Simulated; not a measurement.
# IrB6K2Ca, PBEsol: a self-consistent calculation at fixed positions

Program: an electronic-structure code (development build), plane waves with its own PAW datasets. The cell is a known structure type with other elements put in, at an estimated volume. It was generated, and needn't be a real material.

## Input

Lengths are in Å, energies in eV and positions fractional. Keys for the starting density, mixing and convergence are left out.

```yaml
crystal:
  lattice:
    - [0.0, 4.16238823, 4.16238823]
    - [4.16238823, 0.0, 4.16238823]
    - [4.16238823, 4.16238823, 0.0]
  atoms:
    - { symbol: Ir, position: [0.5, 0.5, 0.5] }
    - { symbol: B, position: [0.7326, 0.2674, 0.2674] }
    - { symbol: B, position: [0.2674, 0.7326, 0.2674] }
    - { symbol: B, position: [0.2674, 0.7326, 0.7326] }
    - { symbol: B, position: [0.7326, 0.2674, 0.7326] }
    - { symbol: B, position: [0.2674, 0.2674, 0.7326] }
    - { symbol: B, position: [0.7326, 0.7326, 0.2674] }
    - { symbol: K, position: [0.25, 0.25, 0.25] }
    - { symbol: K, position: [0.75, 0.75, 0.75] }
    - { symbol: Ca, position: [0.0, 0.0, 0.0] }
kpoints:
  mp_grid: { grid: [4, 4, 4], shift: [0.0, 0.0, 0.0] }
magnetization:
  spin_polarized: false
scf:
  occupations: { method: fermi_dirac, width: 0.0401 }
  lower_state_search: "off"
hamiltonian:
  pseudopotentials: { kind: paw }
  xc: pbesol
basis:
  ecutwfc: 420
```

## Result

- Free energy: -17522.7085 eV per cell, -1752.2708 eV per atom (its zero depends on the PAW datasets)
- Energy extrapolated to zero smearing: -17522.6783 eV per cell
- Valence electrons: 63
- k-points at the start of the run: 8
- Spin: not polarised

Electrons near each atom are the smooth valence density's integral over a sphere (radii in Å: Ir 1.40, B 1.15, K 1.40, Ca 1.40). The spheres may overlap, only waves up to 11 Å⁻¹ are summed, and the values aren't ionic charges.

| Atom | Electrons |
|---|---|
| Ir 1 | 17.35 |
| B 2 | 2.72 |
| B 3 | 2.72 |
| B 4 | 2.72 |
| B 5 | 2.72 |
| B 6 | 2.72 |
| B 7 | 2.72 |
| K 8 | 8.01 |
| K 9 | 8.01 |
| Ca 10 | 9.53 |

Long-wave Fourier components of the smooth valence density, as its integral over the cell times exp(-iG·r), in electrons:

| h k l | d, Å | Re | Im |
|---|---|---|---|
| 0 0 1 | 4.806 | -6.99 | 0.00 |
| 0 1 0 | 4.806 | -6.99 | 0.00 |
| 1 0 0 | 4.806 | -6.99 | 0.00 |
| 1 1 1 | 4.806 | -6.99 | 0.00 |
| 0 1 1 | 4.162 | 11.1 | 0.00 |
| 1 0 1 | 4.162 | 11.1 | 0.00 |
| 1 1 0 | 4.162 | 11.1 | 0.00 |
| 0 1 -1 | 2.943 | 22.9 | 0.00 |
| 1 0 -1 | 2.943 | 22.9 | 0.00 |
| 1 1 2 | 2.943 | 22.9 | 0.00 |
| 1 -1 0 | 2.943 | 22.9 | 0.00 |
| 1 2 1 | 2.943 | 22.9 | 0.00 |
| 2 1 1 | 2.943 | 22.9 | 0.00 |
| 0 1 2 | 2.510 | -3.12 | 0.00 |

This state isn't known to be the ground state.
